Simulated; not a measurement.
# Al, PBE: a self-consistent calculation at fixed positions

Program: an electronic-structure code (development build), plane waves with its own PAW datasets. The system is an isolated atom, molecule or cluster in a periodic box.

## Input

Lengths are in Å, energies in eV and positions fractional. Keys for the starting density, mixing and convergence are left out.

```yaml
crystal:
  lattice:
    - [5.953457, 0.0, 0.0]
    - [0.0, 6.01235, 0.0]
    - [0.0, 0.0, 9.495987]
  atoms:
    - { symbol: Al, position: [0.859269, 0.002588, 0.950654] }
kpoints:
  mp_grid: { grid: [1, 1, 1], shift: [0.0, 0.0, 0.0] }
magnetization:
  spin_polarized: false
scf:
  occupations: { method: fermi_dirac }
  lower_state_search: "off"
hamiltonian:
  pseudopotentials: { kind: paw }
  xc: pbe
basis:
  ecutwfc: 420
```

## Result

- Free energy: -534.1255 eV per cell, -534.1255 eV per atom (its zero depends on the PAW datasets)
- Energy extrapolated to zero smearing: -534.0327 eV per cell
- Valence electrons: 3
- k-points at the start of the run: 1
- Spin: not polarised

Electrons near each atom are the smooth valence density's integral over a sphere (radii in Å: Al 1.40). The spheres may overlap, only waves up to 11 Å⁻¹ are summed, and the values aren't ionic charges.

| Atom | Electrons |
|---|---|
| Al 1 | 1.50 |

Long-wave Fourier components of the smooth valence density, as its integral over the cell times exp(-iG·r), in electrons:

| h k l | d, Å | Re | Im |
|---|---|---|---|
| 0 0 1 | 9.496 | 2.20 | 0.71 |
| 0 1 0 | 6.012 | 1.94 | -0.03 |
| 1 0 0 | 5.954 | 1.22 | 1.49 |
| 0 1 1 | 5.080 | 1.47 | 0.45 |
| 0 1 -1 | 5.080 | 1.46 | -0.49 |
| 1 0 1 | 5.044 | 0.56 | 1.42 |
| 1 0 -1 | 5.044 | 1.28 | 0.83 |
| 0 0 2 | 4.748 | 0.88 | 0.62 |
| 1 1 0 | 4.230 | 0.83 | 0.98 |
| 1 -1 0 | 4.230 | 0.80 | 1.00 |
| 1 1 1 | 3.864 | 0.40 | 0.95 |
| 1 1 -1 | 3.864 | 0.88 | 0.55 |
| 1 -1 1 | 3.864 | 0.36 | 0.96 |
| 1 -1 -1 | 3.864 | 0.86 | 0.57 |

This state isn't known to be the ground state.
